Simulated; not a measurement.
# Fe4O4Cl4, PBE +U: a self-consistent calculation at fixed positions

Program: an electronic-structure code (development build), plane waves with its own PAW datasets. The cell is strained, with displaced atoms. It was generated, and needn't be a real material.

## Input

Lengths are in Å, energies in eV and positions fractional. Keys for the starting density, mixing and convergence are left out.

```yaml
crystal:
  lattice:
    - [3.736619, 0.003552, -0.015739]
    - [-0.006321, 7.920265, 3.269197]
    - [-0.027701, 0.009268, 6.516065]
  atoms:
    - { symbol: Fe, position: [0.028816, 0.094817, 0.205513] }
    - { symbol: Fe, position: [0.964456, 0.068352, 0.696077] }
    - { symbol: Fe, position: [0.501256, 0.907386, 0.012246] }
    - { symbol: Fe, position: [0.515137, 0.89741, 0.563277] }
    - { symbol: O, position: [0.00332, 0.897287, 0.033936] }
    - { symbol: O, position: [0.001758, 0.915653, 0.567014] }
    - { symbol: O, position: [0.52448, 0.077344, 0.18538] }
    - { symbol: O, position: [0.498384, 0.097592, 0.7359] }
    - { symbol: Cl, position: [0.021478, 0.299634, 0.345614] }
    - { symbol: Cl, position: [0.985395, 0.308692, 0.874396] }
    - { symbol: Cl, position: [0.506887, 0.697219, 0.396325] }
    - { symbol: Cl, position: [0.54782, 0.67837, 0.862803] }
kpoints:
  mp_grid: { grid: [5, 3, 3], shift: [0.5, 0.0, 0.0] }
magnetization:
  spin_polarized: true
scf:
  occupations: { method: fermi_dirac, width: 0.0295 }
hamiltonian:
  pseudopotentials: { kind: paw }
  xc: pbe
  hubbard:
    projectors: all-electron-ortho-atomic
    sites: [{ species: Fe, l: d, u_eff: 4.06 }]
basis:
  ecutwfc: 420
```

## Result

- Free energy: -24500.9124 eV per cell, -2041.7427 eV per atom (its zero depends on the PAW datasets)
- Energy extrapolated to zero smearing: -24500.9083 eV per cell
- Valence electrons: 116
- k-points at the start of the run: 23
- Spin: collinear
- Total spin moment of the cell: about 8.0 μB

Electrons near each atom are the smooth valence density's integral over a sphere (radii in Å: Fe 1.40, O 0.95, Cl 1.28). The spheres may overlap, only waves up to 11 Å⁻¹ are summed, and the values aren't ionic charges. The spin moments are the program's own, from other spheres that don't overlap.

| Atom | Electrons | Spin moment, μB |
|---|---|---|
| Fe 1 | 15.90 | 3.65 |
| Fe 2 | 16.33 | -3.55 |
| Fe 3 | 16.08 | 3.59 |
| Fe 4 | 16.22 | 2.84 |
| O 5 | 5.73 | 0.12 |
| O 6 | 5.83 | -0.06 |
| O 7 | 5.72 | 0.27 |
| O 8 | 5.76 | -0.07 |
| Cl 9 | 6.26 | 0.04 |
| Cl 10 | 6.22 | 0.11 |
| Cl 11 | 6.22 | 0.06 |
| Cl 12 | 6.27 | 0.04 |

Long-wave Fourier components of the smooth valence density, as its integral over the cell times exp(-iG·r), in electrons:

| h k l | d, Å | Re | Im |
|---|---|---|---|
| 0 1 0 | 7.916 | 60.6 | 2.71 |
| 0 1 1 | 6.032 | -4.60 | 2.50 |
| 0 0 1 | 6.019 | 2.25 | 5.96 |
| 0 2 1 | 4.107 | -3.92 | 5.25 |
| 0 1 -1 | 4.095 | 6.24 | -6.11 |
| 0 2 0 | 3.958 | 15.8 | 2.19 |
| 1 0 0 | 3.736 | -0.41 | 3.69 |
| 1 1 0 | 3.381 | -1.01 | -28.0 |
| 1 -1 0 | 3.377 | 2.69 | 31.2 |
| 0 1 2 | 3.258 | 0.01 | -2.99 |
| 1 0 -1 | 3.187 | 4.30 | 3.26 |
| 1 -1 -1 | 3.187 | -1.08 | -1.13 |
| 1 1 1 | 3.166 | -7.10 | -0.33 |
| 1 0 1 | 3.163 | -6.75 | -5.26 |

A later search on this cell and these settings reached a state 1.1 meV per atom lower, so the state above isn't the ground state.
